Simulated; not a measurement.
# TeCa, HSE06 with spin-orbit coupling: a self-consistent calculation at fixed positions

Program: an electronic-structure code (development build), plane waves with its own PAW datasets. The cell is a known structure type with other elements put in, at an estimated volume. It was generated, and needn't be a real material.

## Input

Lengths are in Å, energies in eV and positions fractional. Keys for the starting density, mixing and convergence are left out.

```yaml
crystal:
  lattice:
    - [0.0, 3.092837, 3.092837]
    - [3.092837, 0.0, 3.092837]
    - [3.092837, 3.092837, 0.0]
  atoms:
    - { symbol: Te, position: [0.5, 0.5, 0.5] }
    - { symbol: Ca, position: [0.0, 0.0, 0.0] }
kpoints:
  mp_grid: { grid: [3, 3, 3], shift: [0, 0, 0] }
magnetization:
  noncollinear: true
  spin_orbit: true
scf:
  occupations: { method: fermi_dirac, width: 0.0805 }
hamiltonian:
  pseudopotentials: { kind: paw_fr }
  xc: hse06
basis:
  ecutwfc: 420
```

## Result

The hybrid ran on the mesh above. Its free energy and density were then corrected to a 5×5×5 mesh, by adding the change that a PBE run showed between the two meshes.

- Free energy: -8803.3699 eV per cell, -4401.6849 eV per atom (its zero depends on the PAW datasets)
- Valence electrons: 26
- k-points at the start of the run: 4
- Spin: spinor wavefunctions, with every site's spin moment under 0.01 μB

Electrons near each atom are the smooth valence density's integral over a sphere (radii in Å: Te 1.40, Ca 1.40). The spheres may overlap, only waves up to 11 Å⁻¹ are summed, and the values aren't ionic charges.

| Atom | Electrons |
|---|---|
| Te 1 | 14.31 |
| Ca 2 | 8.42 |

Long-wave Fourier components of the smooth valence density, as its integral over the cell times exp(-iG·r), in electrons:

| h k l | d, Å | Re | Im |
|---|---|---|---|
| 0 0 1 | 3.571 | -4.52 | 0.00 |
| 0 1 0 | 3.571 | -4.52 | 0.00 |
| 1 0 0 | 3.571 | -4.52 | 0.00 |
| 1 1 1 | 3.571 | -4.52 | 0.00 |
| 0 1 1 | 3.093 | 15.4 | 0.00 |
| 1 0 1 | 3.093 | 15.4 | 0.00 |
| 1 1 0 | 3.093 | 15.4 | 0.00 |
| 0 1 -1 | 2.187 | 10.7 | 0.00 |
| 1 0 -1 | 2.187 | 10.7 | 0.00 |
| 1 1 2 | 2.187 | 10.7 | 0.00 |
| 1 -1 0 | 2.187 | 10.7 | 0.00 |
| 1 2 1 | 2.187 | 10.7 | 0.00 |
| 2 1 1 | 2.187 | 10.7 | 0.00 |
| 0 1 2 | 1.865 | -2.13 | 0.00 |

This state isn't known to be the ground state.
